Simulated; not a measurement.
# RbHg, r2SCAN: a self-consistent calculation at fixed positions

Program: an electronic-structure code (development build), plane waves with its own PAW datasets. The cell is a slab in vacuum. It was generated, and needn't be a real material.

## Input

Lengths are in Å, energies in eV and positions fractional. Keys for the starting density, mixing and convergence are left out.

```yaml
crystal:
  lattice:
    - [4.547252, 0.0, 0.0]
    - [2.10688, -4.055252, 0.0]
    - [0.0, 0.0, 13.959447]
  atoms:
    - { symbol: Rb, position: [0.080111, 0.047787, 0.072386] }
    - { symbol: Hg, position: [0.795226, 0.707997, 0.185455] }
kpoints:
  mp_grid: { grid: [5, 5, 1], shift: [0.5, 0.0, 0.0] }
magnetization:
  spin_polarized: false
scf:
  occupations: { method: fermi_dirac }
  lower_state_search: "off"
hamiltonian:
  pseudopotentials: { kind: paw }
  xc: r2scan
basis:
  ecutwfc: 500
```

## Result

- Free energy: -17104.8757 eV per cell, -8552.4379 eV per atom (its zero depends on the PAW datasets)
- Energy extrapolated to zero smearing: -17104.8305 eV per cell
- Valence electrons: 29
- k-points at the start of the run: 13
- Spin: not polarised

Electrons near each atom are the smooth valence density's integral over a sphere (radii in Å: Rb 1.40, Hg 1.40). The spheres may overlap, only waves up to 11 Å⁻¹ are summed, and the values aren't ionic charges.

| Atom | Electrons |
|---|---|
| Rb 1 | 7.51 |
| Hg 2 | 18.59 |

Long-wave Fourier components of the smooth valence density, as its integral over the cell times exp(-iG·r), in electrons:

| h k l | d, Å | Re | Im |
|---|---|---|---|
| 0 0 1 | 13.959 | 15.4 | -21.7 |
| 0 0 2 | 6.980 | -7.97 | -19.1 |
| 0 0 3 | 4.653 | -14.0 | -0.51 |
| 0 1 0 | 4.055 | 1.32 | 13.1 |
| 1 0 0 | 4.035 | 9.12 | 11.9 |
| 1 1 0 | 3.896 | -11.2 | -3.56 |
| 0 1 1 | 3.894 | 15.6 | 5.61 |
| 0 1 -1 | 3.894 | -9.46 | 2.96 |
| 1 0 1 | 3.876 | 17.9 | -2.56 |
| 1 0 -1 | 3.876 | -6.10 | 9.24 |
| 1 1 1 | 3.753 | -3.90 | 8.58 |
| 1 1 -1 | 3.753 | -1.18 | -15.1 |
| 0 1 2 | 3.506 | 14.2 | -11.3 |
| 0 1 -2 | 3.506 | -3.29 | -9.16 |

This state isn't known to be the ground state.
